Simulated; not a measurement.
# C2Cs2Pd, HSE06 with spin-orbit coupling: a self-consistent calculation at fixed positions

Program: an electronic-structure code (development build), plane waves with its own PAW datasets. The cell is a known structure type with other elements put in, at an estimated volume. It was generated, and needn't be a real material.

## Input

Lengths are in Å, energies in eV and positions fractional. Keys for the starting density, mixing and convergence are left out.

```yaml
crystal:
  lattice:
    - [5.589007, 0.0, 0.0]
    - [-2.794504, 4.840223, 0.0]
    - [0.0, 0.0, 5.191232]
  atoms:
    - { symbol: C, position: [0.0, 0.0, 0.3795] }
    - { symbol: C, position: [0.0, 0.0, 0.6205] }
    - { symbol: Cs, position: [0.3333, 0.6667, 0.2683] }
    - { symbol: Cs, position: [0.6667, 0.3333, 0.7317] }
    - { symbol: Pd, position: [0.0, 0.0, 0.0] }
kpoints:
  mp_grid: { grid: [2, 2, 2], shift: [0, 0, 0] }
magnetization:
  noncollinear: true
  spin_orbit: true
scf:
  occupations: { method: fermi_dirac }
hamiltonian:
  pseudopotentials: { kind: paw_fr }
  xc: hse06
basis:
  ecutwfc: 420
```

## Result

The hybrid ran on the mesh above. Its free energy and density were then corrected to a 4×4×4 mesh, by adding the change that a PBE run showed between the two meshes.

- Free energy: -18824.2347 eV per cell, -3764.8469 eV per atom (its zero depends on the PAW datasets)
- Valence electrons: 44
- k-points at the start of the run: 6
- Spin: spinor wavefunctions, with every site's spin moment under 0.01 μB

Electrons near each atom are the smooth valence density's integral over a sphere (radii in Å: C 1.06, Cs 1.40, Pd 1.40). The spheres may overlap, only waves up to 11 Å⁻¹ are summed, and the values aren't ionic charges.

| Atom | Electrons |
|---|---|
| C 1 | 4.34 |
| C 2 | 4.34 |
| Cs 3 | 6.71 |
| Cs 4 | 6.71 |
| Pd 5 | 17.70 |

Long-wave Fourier components of the smooth valence density, as its integral over the cell times exp(-iG·r), in electrons:

| h k l | d, Å | Re | Im |
|---|---|---|---|
| 0 0 1 | 5.191 | 9.18 | 0.00 |
| 0 1 0 | 4.840 | 16.3 | 0.00 |
| 1 0 0 | 4.840 | 16.3 | 0.00 |
| 1 -1 0 | 4.840 | 16.3 | 0.00 |
| 0 1 1 | 3.540 | 16.5 | 0.00 |
| 0 1 -1 | 3.540 | 2.65 | 0.00 |
| 1 0 1 | 3.540 | 2.65 | 0.00 |
| 1 0 -1 | 3.540 | 16.5 | 0.00 |
| 1 -1 1 | 3.540 | 16.5 | 0.00 |
| 1 -1 -1 | 3.540 | 2.65 | 0.00 |
| 1 1 0 | 2.795 | 20.3 | 0.00 |
| 1 -2 0 | 2.795 | 20.3 | 0.00 |
| 2 -1 0 | 2.795 | 20.3 | 0.00 |
| 0 0 2 | 2.596 | 6.53 | 0.00 |

This state isn't known to be the ground state.
